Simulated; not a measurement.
# IrInSr2O6, r2SCAN +U: a self-consistent calculation at fixed positions

Program: an electronic-structure code (development build), plane waves with its own PAW datasets. The cell is a known structure type with other elements put in, at an estimated volume. It was generated, and needn't be a real material.

## Input

Lengths are in Å, energies in eV and positions fractional. Keys for the starting density, mixing and convergence are left out.

```yaml
crystal:
  lattice:
    - [0.0, 4.09470453, 4.09470453]
    - [4.09470453, 0.0, 4.09470453]
    - [4.09470453, 4.09470453, 0.0]
  atoms:
    - { symbol: Ir, position: [0.0, 0.0, 0.0], spin: 4.0 }
    - { symbol: In, position: [0.5, 0.5, 0.5] }
    - { symbol: Sr, position: [0.25, 0.25, 0.25] }
    - { symbol: Sr, position: [0.75, 0.75, 0.75] }
    - { symbol: O, position: [0.763755295, 0.236244705, 0.236244705] }
    - { symbol: O, position: [0.236244705, 0.763755295, 0.763755295] }
    - { symbol: O, position: [0.236244705, 0.763755295, 0.236244705] }
    - { symbol: O, position: [0.763755295, 0.236244705, 0.763755295] }
    - { symbol: O, position: [0.236244705, 0.236244705, 0.763755295] }
    - { symbol: O, position: [0.763755295, 0.763755295, 0.236244705] }
kpoints:
  mp_grid: { grid: [4, 4, 4], shift: [0.0, 0.0, 0.0] }
magnetization:
  spin_polarized: true
scf:
  occupations: { method: fermi_dirac }
hamiltonian:
  pseudopotentials: { kind: paw }
  xc: r2scan
  hubbard:
    projectors: all-electron-ortho-atomic
    sites: [{ species: Ir, l: d, u_eff: 3.85 }]
basis:
  ecutwfc: 500
```

## Result

- Free energy: -28083.7629 eV per cell, -2808.3763 eV per atom (its zero depends on the PAW datasets)
- Energy extrapolated to zero smearing: -28083.7608 eV per cell
- Valence electrons: 86
- k-points at the start of the run: 36 (the crystal's symmetry wasn't imposed)
- Spin: collinear
- Total spin moment of the cell: about 2.0 μB

Electrons near each atom are the smooth valence density's integral over a sphere (radii in Å: Ir 1.40, In 1.40, Sr 1.40, O 0.95). The spheres may overlap, only waves up to 11 Å⁻¹ are summed, and the values aren't ionic charges. The spin moments are the program's own, from other spheres that don't overlap.

| Atom | Electrons | Spin moment, μB |
|---|---|---|
| Ir 1 | 16.81 | 0.89 |
| In 2 | 11.59 | 0.00 |
| Sr 3 | 7.95 | 0.00 |
| Sr 4 | 7.95 | 0.00 |
| O 5 | 5.75 | 0.10 |
| O 6 | 5.75 | 0.10 |
| O 7 | 5.75 | 0.10 |
| O 8 | 5.75 | 0.10 |
| O 9 | 5.75 | 0.10 |
| O 10 | 5.75 | 0.10 |

Eigenvalues of the Hubbard occupation matrices (spin up; spin down):

- Ir 1 5d: 0.48 0.48 0.99 0.99 0.99; 0.42 0.42 0.47 0.47 0.98

Long-wave Fourier components of the smooth valence density, as the integral over the cell of the density times exp(-iG·r), in electrons:

| h k l | d, Å | Re | Im |
|---|---|---|---|
| 0 0 1 | 4.728 | 6.02 | 0.00 |
| 0 1 0 | 4.728 | 6.00 | 0.00 |
| 1 0 0 | 4.728 | 6.02 | 0.00 |
| 1 1 1 | 4.728 | 6.02 | 0.00 |
| 0 1 1 | 4.095 | 19.6 | 0.00 |
| 1 0 1 | 4.095 | 19.6 | 0.00 |
| 1 1 0 | 4.095 | 19.6 | 0.00 |
| 0 1 -1 | 2.895 | 16.7 | 0.00 |
| 1 0 -1 | 2.895 | 16.8 | 0.00 |
| 1 1 2 | 2.895 | 16.8 | 0.00 |
| 1 2 1 | 2.895 | 16.7 | 0.00 |
| 1 -1 0 | 2.895 | 16.7 | 0.00 |
| 2 1 1 | 2.895 | 16.8 | 0.00 |
| 0 1 2 | 2.469 | 0.95 | 0.00 |

This state isn't known to be the ground state.
